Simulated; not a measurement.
# Fe4Si4, PBE: a self-consistent calculation at fixed positions

Program: an electronic-structure code (development build), plane waves with its own PAW datasets. The cell is strained, with displaced atoms. It was generated, and needn't be a real material.

## Input

Lengths are in Å, energies in eV and positions fractional. Keys for the starting density, mixing and convergence are left out.

```yaml
crystal:
  lattice:
    - [4.459409, 0.013152, -0.070568]
    - [0.013152, 4.505183, 0.103601]
    - [-0.070568, 0.103601, 4.352329]
  atoms:
    - { symbol: Fe, position: [0.108862, 0.146259, 0.09516] }
    - { symbol: Fe, position: [0.398855, 0.84692, 0.609192] }
    - { symbol: Fe, position: [0.627076, 0.361862, 0.834098] }
    - { symbol: Fe, position: [0.891913, 0.62066, 0.415246] }
    - { symbol: Si, position: [0.860432, 0.890794, 0.846336] }
    - { symbol: Si, position: [0.710054, 0.17837, 0.414225] }
    - { symbol: Si, position: [0.294623, 0.674438, 0.096168] }
    - { symbol: Si, position: [0.193496, 0.380922, 0.657004] }
kpoints:
  mp_grid: { grid: [4, 4, 4], shift: [0.5, 0.0, 0.5] }
magnetization:
  spin_polarized: false
scf:
  occupations: { method: fermi_dirac }
  lower_state_search: "off"
hamiltonian:
  pseudopotentials: { kind: paw }
  xc: pbe
basis:
  ecutwfc: 420
```

## Result

- Free energy: -20465.2233 eV per cell, -2558.1529 eV per atom (its zero depends on the PAW datasets)
- Energy extrapolated to zero smearing: -20465.1043 eV per cell
- Valence electrons: 80
- k-points at the start of the run: 32
- Spin: not polarised

Electrons near each atom are the smooth valence density's integral over a sphere (radii in Å: Fe 1.40, Si 1.40). The spheres may overlap, only waves up to 11 Å⁻¹ are summed, and the values aren't ionic charges.

| Atom | Electrons |
|---|---|
| Fe 1 | 16.72 |
| Fe 2 | 16.56 |
| Fe 3 | 16.73 |
| Fe 4 | 16.77 |
| Si 5 | 4.67 |
| Si 6 | 4.43 |
| Si 7 | 4.08 |
| Si 8 | 4.92 |

Long-wave Fourier components of the smooth valence density, as its integral over the cell times exp(-iG·r), in electrons:

| h k l | d, Å | Re | Im |
|---|---|---|---|
| 0 1 0 | 4.501 | -2.62 | -0.86 |
| 1 0 0 | 4.458 | 1.77 | 1.26 |
| 0 0 1 | 4.347 | -4.19 | 7.11 |
| 0 1 1 | 3.203 | 5.20 | -26.2 |
| 1 1 0 | 3.179 | 1.08 | -19.1 |
| 1 0 -1 | 3.164 | 6.30 | 17.9 |
| 1 -1 0 | 3.156 | -2.91 | -14.5 |
| 1 0 1 | 3.063 | -0.12 | -25.1 |
| 0 1 -1 | 3.056 | 3.83 | -21.9 |
| 1 -1 -1 | 2.625 | 14.8 | 13.9 |
| 1 1 1 | 2.578 | 14.1 | 12.5 |
| 1 1 -1 | 2.554 | 14.1 | -14.4 |
| 1 -1 1 | 2.489 | 19.4 | -7.54 |
| 0 2 0 | 2.251 | -6.85 | -0.17 |

This state isn't known to be the ground state.
